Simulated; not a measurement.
# RuNaO2, a composed functional: a self-consistent calculation at fixed positions

Program: an electronic-structure code (development build), plane waves with its own PAW datasets. The cell is strained, with displaced atoms. It was generated, and needn't be a real material.

## Input

Lengths are in Å, energies in eV and positions fractional. Keys for the starting density, mixing and convergence are left out.

```yaml
crystal:
  lattice:
    - [1.443554, 2.538158, -0.028778]
    - [-1.551644, 2.600564, 0.022687]
    - [-0.057707, -1.719309, 5.390883]
  atoms:
    - { symbol: Ru, position: [0.479963, 0.517097, 0.498473], spin: 2.0 }
    - { symbol: Na, position: [0.003293, 0.999297, 0.010758] }
    - { symbol: O, position: [0.245939, 0.227294, 0.705509] }
    - { symbol: O, position: [0.745759, 0.765644, 0.295234] }
kpoints:
  mp_grid: { grid: [7, 7, 4], shift: [0, 0, 0] }
magnetization:
  spin_polarized: true
scf:
  occupations: { method: fermi_dirac, width: 0.1026 }
hamiltonian:
  pseudopotentials: { kind: paw }
  xc:
    exchange: pbe
    correlation: pbe
    exx: { coeff: 0.481, omega: 0.258 }
basis:
  ecutwfc: 420
```

## Result

- Free energy: -8503.2804 eV per cell, -2125.8201 eV per atom (its zero depends on the PAW datasets)
- Energy extrapolated to zero smearing: -8503.2804 eV per cell
- Valence electrons: 37
- k-points at the start of the run: 99
- Spin: collinear
- Total spin moment of the cell: about 1.0 μB

Electrons near each atom are the smooth valence density's integral over a sphere (radii in Å: Ru 1.40, Na 1.40, O 0.95). The spheres may overlap, only waves up to 11 Å⁻¹ are summed, and the values aren't ionic charges. The spin moments are the program's own, from other spheres that don't overlap.

| Atom | Electrons | Spin moment, μB |
|---|---|---|
| Ru 1 | 15.60 | 0.67 |
| Na 2 | 8.56 | 0.00 |
| O 3 | 5.82 | 0.04 |
| O 4 | 5.85 | 0.04 |

Long-wave Fourier components of the smooth valence density, as the integral over the cell of the density times exp(-iG·r), in electrons:

| h k l | d, Å | Re | Im |
|---|---|---|---|
| 0 0 1 | 5.386 | -8.51 | -0.65 |
| 0 0 2 | 2.693 | 7.81 | -0.66 |
| 0 1 0 | 2.611 | -0.94 | 0.93 |
| 1 1 -1 | 2.537 | -0.56 | 0.30 |
| 1 0 0 | 2.497 | -1.70 | -1.11 |
| 0 1 -1 | 2.483 | 6.19 | -0.67 |
| 1 1 0 | 2.445 | 6.15 | -0.33 |
| 1 0 -1 | 2.444 | 6.32 | 0.97 |
| 0 1 1 | 2.236 | 19.0 | -0.90 |
| 1 1 -2 | 2.170 | 18.3 | 0.99 |
| 1 0 1 | 2.120 | 18.2 | 0.53 |
| 1 0 -2 | 2.028 | 2.63 | 0.06 |
| 0 1 -2 | 2.014 | 1.97 | 1.57 |
| 1 1 1 | 2.007 | 1.73 | -0.50 |

This state isn't known to be the ground state.
